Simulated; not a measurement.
# Mo4InEu, r2SCAN +U with spin-orbit coupling: a self-consistent calculation at fixed positions

Program: an electronic-structure code (development build), plane waves with its own PAW datasets. The cell is a known structure type with other elements put in, then strained and with its atoms displaced. It was generated, and needn't be a real material.

## Input

Lengths are in Å, energies in eV and positions fractional. Keys for the starting density, mixing and convergence are left out.

```yaml
crystal:
  lattice:
    - [0.057499, 3.924897, 3.795741]
    - [3.790443, 0.072605, 3.780634]
    - [3.849886, 3.969234, 0.013162]
  atoms:
    - { symbol: Mo, position: [0.614242, 0.608715, 0.649138] }
    - { symbol: Mo, position: [0.11296, 0.640465, 0.628475] }
    - { symbol: Mo, position: [0.643427, 0.639957, 0.126983] }
    - { symbol: Mo, position: [0.667208, 0.126115, 0.581445] }
    - { symbol: In, position: [0.9794, 0.99155, 0.025263] }
    - { symbol: Eu, position: [0.238612, 0.266578, 0.25029] }
kpoints:
  mp_grid: { grid: [4, 4, 4], shift: [0.0, 0.5, 0.5] }
magnetization:
  noncollinear: true
  spin_orbit: true
scf:
  occupations: { method: fermi_dirac }
hamiltonian:
  pseudopotentials: { kind: paw_fr }
  xc: r2scan
  hubbard:
    projectors: all-electron-ortho-atomic
    sites: [{ species: Eu, l: f, u: 2.58, j: 0.87 }]
basis:
  ecutwfc: 500
```

## Result

- Free energy: -34204.4618 eV per cell, -5700.7436 eV per atom (its zero depends on the PAW datasets)
- Energy extrapolated to zero smearing: -34204.3663 eV per cell
- Valence electrons: 86
- k-points at the start of the run: 32
- Spin: spinor wavefunctions, with every site's spin moment under 0.01 μB

Electrons near each atom are the smooth valence density's integral over a sphere (radii in Å: Mo 1.40, In 1.40, Eu 1.40). The spheres may overlap, only waves up to 11 Å⁻¹ are summed, and the values aren't ionic charges.

| Atom | Electrons |
|---|---|
| Mo 1 | 12.78 |
| Mo 2 | 12.86 |
| Mo 3 | 12.82 |
| Mo 4 | 12.88 |
| In 5 | 11.55 |
| Eu 6 | 14.87 |

Eigenvalues of the Hubbard occupation matrices (spin and orbital together):

- Eu 6 4f: 0.01 0.01 0.01 0.01 0.02 0.02 0.02 0.02 0.99 0.99 0.99 0.99 1.00 1.00

Long-wave Fourier components of the smooth valence density, as its integral over the cell times exp(-iG·r), in electrons:

| h k l | d, Å | Re | Im |
|---|---|---|---|
| 1 1 1 | 4.472 | -6.47 | 0.33 |
| 0 0 1 | 4.452 | -5.59 | -0.57 |
| 1 0 0 | 4.385 | -0.93 | 6.04 |
| 0 1 0 | 4.363 | -5.52 | 3.24 |
| 1 0 1 | 3.909 | -2.51 | -1.15 |
| 0 1 1 | 3.790 | -5.57 | -0.03 |
| 1 1 0 | 3.781 | -0.18 | 2.00 |
| 1 1 2 | 2.763 | 15.8 | 2.72 |
| 2 1 1 | 2.728 | 14.9 | -3.61 |
| 0 1 -1 | 2.708 | 15.4 | 4.18 |
| 1 -1 0 | 2.681 | 15.5 | 2.12 |
| 1 0 -1 | 2.678 | 13.9 | 0.53 |
| 1 2 1 | 2.676 | 14.9 | -4.49 |
| 2 1 2 | 2.368 | 12.4 | -16.8 |

This state isn't known to be the ground state.
